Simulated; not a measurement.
# Se2O6Pb2, r2SCAN: a self-consistent calculation at fixed positions

Program: an electronic-structure code (development build), plane waves with its own PAW datasets. The cell is strained, with displaced atoms. It was generated, and needn't be a real material.

## Input

Lengths are in Å, energies in eV and positions fractional. Keys for the starting density, mixing and convergence are left out.

```yaml
crystal:
  lattice:
    - [4.632149, 0.00074, 0.100972]
    - [0.000899, 5.396474, 0.002919]
    - [-1.764598, 0.003057, 6.430493]
  atoms:
    - { symbol: Se, position: [0.094783, 0.747437, 0.161737] }
    - { symbol: Se, position: [0.908191, 0.242359, 0.84051] }
    - { symbol: O, position: [0.708957, 0.757447, 0.131665] }
    - { symbol: O, position: [0.292264, 0.245982, 0.87067] }
    - { symbol: Pb, position: [0.637938, 0.254246, 0.304376] }
    - { symbol: Pb, position: [0.361449, 0.749626, 0.700311] }
    - { symbol: O, position: [0.195937, 0.503016, 0.327348] }
    - { symbol: O, position: [0.807645, 0.018785, 0.669448] }
    - { symbol: O, position: [0.811893, 0.480254, 0.666154] }
    - { symbol: O, position: [0.206983, 0.987208, 0.33368] }
kpoints:
  mp_grid: { grid: [4, 4, 3], shift: [0.0, 0.5, 0.0] }
magnetization:
  spin_polarized: false
scf:
  occupations: { method: fermi_dirac }
  lower_state_search: "off"
hamiltonian:
  pseudopotentials: { kind: paw }
  xc: r2scan
basis:
  ecutwfc: 500
```

## Result

- Free energy: -38204.7389 eV per cell, -3820.4739 eV per atom (its zero depends on the PAW datasets)
- Energy extrapolated to zero smearing: -38204.7389 eV per cell
- Valence electrons: 96
- k-points at the start of the run: 24
- Spin: not polarised

Electrons near each atom are the smooth valence density's integral over a sphere (radii in Å: Se 1.40, O 0.95, Pb 1.40). The spheres may overlap, only waves up to 11 Å⁻¹ are summed, and the values aren't ionic charges.

| Atom | Electrons |
|---|---|
| Se 1 | 16.57 |
| Se 2 | 16.85 |
| O 3 | 5.67 |
| O 4 | 5.69 |
| Pb 5 | 11.73 |
| Pb 6 | 11.69 |
| O 7 | 5.75 |
| O 8 | 5.82 |
| O 9 | 5.75 |
| O 10 | 5.74 |

Long-wave Fourier components of the smooth valence density, as the integral over the cell of the density times exp(-iG·r), in electrons:

| h k l | d, Å | Re | Im |
|---|---|---|---|
| 0 0 1 | 6.467 | 4.33 | -0.12 |
| 0 1 0 | 5.396 | 0.50 | -0.81 |
| 1 0 0 | 4.494 | 12.8 | -0.44 |
| 1 0 -1 | 4.201 | 17.3 | -0.83 |
| 0 1 1 | 4.146 | 12.5 | 1.38 |
| 0 1 -1 | 4.141 | -11.5 | -0.53 |
| 1 1 0 | 3.454 | 17.7 | -0.04 |
| 1 -1 0 | 3.452 | -17.9 | 0.66 |
| 1 0 1 | 3.330 | 0.94 | 0.31 |
| 1 -1 -1 | 3.315 | 29.1 | 0.53 |
| 1 1 -1 | 3.315 | -28.3 | -0.61 |
| 0 0 2 | 3.234 | -32.5 | 0.39 |
| 1 0 -2 | 2.993 | -8.38 | 1.16 |
| 1 1 1 | 2.835 | 18.1 | 1.40 |

This state isn't known to be the ground state.
